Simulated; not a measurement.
# Lu2Sr2Cu2S6, PBE: a self-consistent calculation at fixed positions

Program: an electronic-structure code (development build), plane waves with its own PAW datasets. The cell is strained, with displaced atoms. It was generated, and needn't be a real material.

## Input

Lengths are in Å, energies in eV and positions fractional. Keys for the starting density, mixing and convergence are left out.

```yaml
crystal:
  lattice:
    - [3.988692, 0.02806, -0.014206]
    - [1.947889, -6.390185, -0.040604]
    - [0.036398, -0.051844, -9.662485]
  atoms:
    - { symbol: Lu, position: [0.989083, 0.988026, 0.991556] }
    - { symbol: Lu, position: [0.032361, 0.991642, 0.510224] }
    - { symbol: Sr, position: [0.720354, 0.52401, 0.736878] }
    - { symbol: Sr, position: [0.261438, 0.500353, 0.256417] }
    - { symbol: Cu, position: [0.451197, 0.053253, 0.74986] }
    - { symbol: Cu, position: [0.537036, 0.923323, 0.256961] }
    - { symbol: S, position: [0.354548, 0.268906, 0.93906] }
    - { symbol: S, position: [0.615405, 0.719295, 0.439268] }
    - { symbol: S, position: [0.654738, 0.719792, 0.066958] }
    - { symbol: S, position: [0.316254, 0.271147, 0.574557] }
    - { symbol: S, position: [0.096421, 0.855481, 0.758401] }
    - { symbol: S, position: [0.938039, 0.147457, 0.258586] }
kpoints:
  mp_grid: { grid: [5, 3, 2], shift: [0.0, 0.0, 0.5] }
magnetization:
  spin_polarized: false
scf:
  occupations: { method: fermi_dirac }
  lower_state_search: "off"
hamiltonian:
  pseudopotentials: { kind: paw }
  xc: pbe
basis:
  ecutwfc: 420
```

## Result

- Free energy: -55235.0783 eV per cell, -4602.9232 eV per atom (its zero depends on the PAW datasets)
- Energy extrapolated to zero smearing: -55235.0782 eV per cell
- Valence electrons: 144
- k-points at the start of the run: 15
- Spin: not polarised

Electrons near each atom are the smooth valence density's integral over a sphere (radii in Å: Lu 1.40, Sr 1.40, Cu 1.40, S 1.32). The spheres may overlap, only waves up to 11 Å⁻¹ are summed, and the values aren't ionic charges.

| Atom | Electrons |
|---|---|
| Lu 1 | 22.99 |
| Lu 2 | 23.00 |
| Sr 3 | 8.03 |
| Sr 4 | 8.02 |
| Cu 5 | 19.01 |
| Cu 6 | 18.86 |
| S 7 | 5.40 |
| S 8 | 5.52 |
| S 9 | 5.45 |
| S 10 | 5.51 |
| S 11 | 5.70 |
| S 12 | 5.47 |

Long-wave Fourier components of the smooth valence density, as its integral over the cell times exp(-iG·r), in electrons:

| h k l | d, Å | Re | Im |
|---|---|---|---|
| 0 0 1 | 9.662 | -1.78 | 3.00 |
| 0 1 0 | 6.404 | 64.4 | 6.28 |
| 0 1 1 | 5.364 | 12.7 | 4.13 |
| 0 1 -1 | 5.312 | -12.2 | -3.70 |
| 0 0 2 | 4.831 | -2.59 | 0.61 |
| 0 1 2 | 3.877 | 14.2 | 1.60 |
| 0 1 -2 | 3.837 | 15.5 | -2.18 |
| 1 0 0 | 3.824 | 3.81 | -5.36 |
| 1 1 0 | 3.792 | 3.86 | -5.78 |
| 1 0 1 | 3.560 | 6.33 | 7.15 |
| 1 0 -1 | 3.550 | -4.30 | 3.49 |
| 1 1 1 | 3.543 | 0.57 | 8.45 |
| 1 1 -1 | 3.518 | 0.26 | 6.04 |
| 0 0 3 | 3.221 | 4.40 | 6.38 |

This state isn't known to be the ground state.
